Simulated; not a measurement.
# LaBIr2Ru2, PBEsol: a self-consistent calculation at fixed positions

Program: an electronic-structure code (development build), plane waves with its own PAW datasets. The cell is a known structure type with other elements put in, then strained and with its atoms displaced. It was generated, and needn't be a real material.

## Input

Lengths are in Å, energies in eV and positions fractional. Keys for the starting density, mixing and convergence are left out.

```yaml
crystal:
  lattice:
    - [4.345361, 0.108523, -0.10528]
    - [0.108523, 4.140378, 0.059596]
    - [-0.141556, 0.080131, 5.669539]
  atoms:
    - { symbol: La, position: [0.016985, 0.972442, 0.526767] }
    - { symbol: B, position: [0.997044, 0.982046, 0.008966] }
    - { symbol: Ir, position: [0.513194, 0.461245, 0.232153], spin: 1, spin_axis: [-0.44283, 0.214, 0.87069] }
    - { symbol: Ir, position: [0.461335, 0.50551, 0.745969], spin: 1, spin_axis: [0.5401, -0.1394, 0.82997] }
    - { symbol: Ru, position: [0.991653, 0.513662, 0.013157], spin: 2, spin_axis: [-0.3628, -0.63616, 0.68094] }
    - { symbol: Ru, position: [0.476386, 0.019078, 0.032069], spin: 2, spin_axis: [-0.3173, 0.22617, 0.92096] }
kpoints:
  mp_grid: { grid: [4, 4, 3], shift: [0.5, 0.5, 0.0] }
magnetization:
  noncollinear: true
  spin_orbit: false
scf:
  occupations: { method: fermi_dirac }
hamiltonian:
  pseudopotentials: { kind: paw }
  xc: pbesol
basis:
  ecutwfc: 420
```

## Result

- Free energy: -41543.2986 eV per cell, -6923.8831 eV per atom (its zero depends on the PAW datasets)
- Energy extrapolated to zero smearing: -41543.1908 eV per cell
- Valence electrons: 80
- k-points at the start of the run: 48
- Spin: spinor wavefunctions, with every site's spin moment under 0.01 μB

Electrons near each atom are the smooth valence density's integral over a sphere (radii in Å: La 1.40, B 1.15, Ir 1.40, Ru 1.40). The spheres may overlap, only waves up to 11 Å⁻¹ are summed, and the values aren't ionic charges.

| Atom | Electrons |
|---|---|
| La 1 | 8.23 |
| B 2 | 3.16 |
| Ir 3 | 16.38 |
| Ir 4 | 16.04 |
| Ru 5 | 15.63 |
| Ru 6 | 15.77 |

Long-wave Fourier components of the smooth valence density, as its integral over the cell times exp(-iG·r), in electrons:

| h k l | d, Å | Re | Im |
|---|---|---|---|
| 0 0 1 | 5.662 | 22.8 | -2.52 |
| 1 0 0 | 4.337 | -16.9 | -3.93 |
| 0 1 0 | 4.135 | -16.9 | -1.69 |
| 1 0 -1 | 3.530 | -7.47 | -2.47 |
| 0 1 1 | 3.389 | -7.56 | -2.22 |
| 1 0 1 | 3.362 | -0.28 | 1.83 |
| 0 1 -1 | 3.292 | -0.73 | -0.28 |
| 1 1 0 | 3.074 | 5.83 | 4.29 |
| 1 -1 0 | 2.918 | 4.97 | -5.49 |
| 0 0 2 | 2.831 | 3.36 | -9.01 |
| 1 1 -1 | 2.716 | -18.1 | -2.83 |
| 1 1 1 | 2.687 | -18.8 | 3.02 |
| 1 -1 -1 | 2.654 | -12.0 | -6.05 |
| 1 -1 1 | 2.537 | -21.9 | -0.16 |

This state isn't known to be the ground state.
